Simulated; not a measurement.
# Ti4Pr4Cd2, r2SCAN +U: a self-consistent calculation at fixed positions

Program: an electronic-structure code (development build), plane waves with its own PAW datasets. The cell is a known structure type with other elements put in, at an estimated volume. It was generated, and needn't be a real material.

## Input

Lengths are in Å, energies in eV and positions fractional. Keys for the starting density, mixing and convergence are left out.

```yaml
crystal:
  lattice:
    - [7.67442183, 0.0, 0.0]
    - [0.0, 7.67442183, 0.0]
    - [0.0, 0.0, 3.88292502]
  atoms:
    - { symbol: Ti, position: [0.38158, 0.88158, 0.0], spin: 1.0 }
    - { symbol: Ti, position: [0.11842, 0.38158, 0.0], spin: -1.0 }
    - { symbol: Ti, position: [0.61842, 0.11842, 0.0], spin: 1.0 }
    - { symbol: Ti, position: [0.88158, 0.61842, 0.0], spin: -1.0 }
    - { symbol: Pr, position: [0.17634, 0.67634, 0.5], spin: 2.0 }
    - { symbol: Pr, position: [0.32366, 0.17634, 0.5], spin: -2.0 }
    - { symbol: Pr, position: [0.82366, 0.32366, 0.5], spin: 2.0 }
    - { symbol: Pr, position: [0.67634, 0.82366, 0.5], spin: -2.0 }
    - { symbol: Cd, position: [0.0, 0.0, 0.0], spin: 0.0 }
    - { symbol: Cd, position: [0.5, 0.5, 0.0], spin: 0.0 }
kpoints:
  mp_grid: { grid: [3, 3, 5], shift: [0.0, 0.0, 0.5] }
magnetization:
  spin_polarized: true
scf:
  occupations: { method: fermi_dirac, width: 0.1161 }
hamiltonian:
  pseudopotentials: { kind: paw }
  xc: r2scan
  hubbard:
    projectors: all-electron-ortho-atomic
    sites:
      - { species: Pr, l: f, u_eff: 5.54 }
      - { species: Ti, l: d, u_eff: 6.05 }
basis:
  ecutwfc: 500
```

## Result

- Free energy: -54328.1285 eV per cell, -5432.8128 eV per atom (its zero depends on the PAW datasets)
- Energy extrapolated to zero smearing: -54327.9562 eV per cell
- Valence electrons: 140
- k-points at the start of the run: 23 (the crystal's symmetry wasn't imposed)
- Spin: collinear
- Total spin moment of the cell: about 0.0 μB

Electrons near each atom are the smooth valence density's integral over a sphere (radii in Å: Ti 1.40, Pr 1.40, Cd 1.40). The spheres may overlap, only waves up to 11 Å⁻¹ are summed, and the values aren't ionic charges. The spin moments are the program's own, from other spheres that don't overlap.

| Atom | Electrons | Spin moment, μB |
|---|---|---|
| Ti 1 | 11.04 | 1.87 |
| Ti 2 | 11.07 | -1.94 |
| Ti 3 | 11.07 | 1.94 |
| Ti 4 | 11.04 | -1.87 |
| Pr 5 | 10.60 | 1.94 |
| Pr 6 | 10.60 | -2.06 |
| Pr 7 | 10.60 | 2.06 |
| Pr 8 | 10.60 | -1.94 |
| Cd 9 | 18.87 | 0.00 |
| Cd 10 | 18.87 | 0.00 |

Long-wave Fourier components of the smooth valence density, as its integral over the cell times exp(-iG·r), in electrons:

| h k l | d, Å | Re | Im |
|---|---|---|---|
| 0 1 0 | 7.674 | 0.00 | -0.04 |
| 1 1 0 | 5.427 | 5.39 | 0.01 |
| 1 -1 0 | 5.427 | 5.39 | 0.01 |
| 0 0 1 | 3.883 | 35.8 | 0.00 |
| 0 2 0 | 3.837 | 16.0 | 0.00 |
| 2 0 0 | 3.837 | 16.0 | -0.06 |
| 1 2 0 | 3.432 | 2.86 | 0.04 |
| 1 -2 0 | 3.432 | -2.86 | -0.04 |
| 2 1 0 | 3.432 | -2.85 | 0.06 |
| 2 -1 0 | 3.432 | 2.85 | -0.06 |
| 1 1 1 | 3.158 | 16.2 | 0.01 |
| 1 1 -1 | 3.158 | 16.2 | 0.01 |
| 1 -1 1 | 3.158 | 16.2 | 0.01 |
| 1 -1 -1 | 3.158 | 16.2 | 0.01 |

This state isn't known to be the ground state. An open f shell has many self-consistent states, and a run often ends in a higher one.
